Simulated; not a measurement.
# DyO6C3H3, r2SCAN: a self-consistent calculation at fixed positions

Program: an electronic-structure code (development build), plane waves with its own PAW datasets. The cell is a slab in vacuum. It was generated, and needn't be a real material.

## Input

Lengths are in Å, energies in eV and positions fractional. Keys for the starting density, mixing and convergence are left out.

```yaml
crystal:
  lattice:
    - [6.135811, 0.0, 0.0]
    - [-2.320501, 5.715747, 0.0]
    - [0.0, 0.0, 15.863228]
  atoms:
    - { symbol: Dy, position: [0.106818, 0.115721, 0.110359] }
    - { symbol: O, position: [0.131436, 0.748413, 0.137552] }
    - { symbol: O, position: [0.438816, 0.448193, 0.043838] }
    - { symbol: O, position: [0.730331, 0.12791, 0.13508] }
    - { symbol: O, position: [0.221851, 0.466995, 0.206498] }
    - { symbol: O, position: [0.778827, 0.786746, 0.034399] }
    - { symbol: O, position: [0.467994, 0.216998, 0.203087] }
    - { symbol: C, position: [0.201812, 0.665845, 0.199251] }
    - { symbol: C, position: [0.608634, 0.614316, 0.07578] }
    - { symbol: C, position: [0.664551, 0.215082, 0.197106] }
    - { symbol: H, position: [0.020717, 0.547947, 0.028454] }
    - { symbol: H, position: [0.618737, 0.626931, 0.141894] }
    - { symbol: H, position: [0.545022, 0.016656, 0.024591] }
kpoints:
  mp_grid: { grid: [3, 3, 1], shift: [0.5, 0.5, 0.0] }
magnetization:
  spin_polarized: false
scf:
  occupations: { method: fermi_dirac }
  lower_state_search: standard
hamiltonian:
  pseudopotentials: { kind: paw }
  xc: r2scan
basis:
  ecutwfc: 500
```

## Result

- Free energy: -14819.4904 eV per cell, -1139.9608 eV per atom (its zero depends on the PAW datasets)
- Energy extrapolated to zero smearing: -14819.3057 eV per cell
- Valence electrons: 71
- k-points at the start of the run: 5
- Spin: not polarised

Electrons near each atom are the smooth valence density's integral over a sphere (radii in Å: Dy 1.40, O 0.95, C 1.06, H 0.66). The spheres may overlap, only waves up to 11 Å⁻¹ are summed, and the values aren't ionic charges.

| Atom | Electrons |
|---|---|
| Dy 1 | 17.61 |
| O 2 | 5.90 |
| O 3 | 5.94 |
| O 4 | 5.90 |
| O 5 | 5.86 |
| O 6 | 5.81 |
| O 7 | 5.99 |
| C 8 | 5.10 |
| C 9 | 5.25 |
| C 10 | 5.39 |
| H 11 | 0.44 |
| H 12 | 0.94 |
| H 13 | 0.43 |

Long-wave Fourier components of the smooth valence density, as its integral over the cell times exp(-iG·r), in electrons:

| h k l | d, Å | Re | Im |
|---|---|---|---|
| 0 0 1 | 15.863 | 46.2 | -45.9 |
| 0 0 2 | 7.932 | 0.16 | -49.5 |
| 0 1 0 | 5.716 | 3.92 | -10.0 |
| 1 0 0 | 5.685 | 3.62 | -9.73 |
| 0 1 1 | 5.377 | -6.14 | -6.44 |
| 0 1 -1 | 5.377 | 14.6 | -0.52 |
| 1 0 1 | 5.352 | -6.42 | -5.98 |
| 1 0 -1 | 5.352 | 14.0 | -0.17 |
| 0 0 3 | 5.288 | -21.3 | -21.2 |
| 1 -1 0 | 5.103 | 15.3 | 1.02 |
| 1 -1 1 | 4.858 | 17.5 | -1.95 |
| 1 -1 -1 | 4.858 | 16.9 | 3.92 |
| 0 1 2 | 4.637 | -7.54 | -0.28 |
| 0 1 -2 | 4.637 | 10.7 | 15.9 |

This state isn't known to be the ground state.
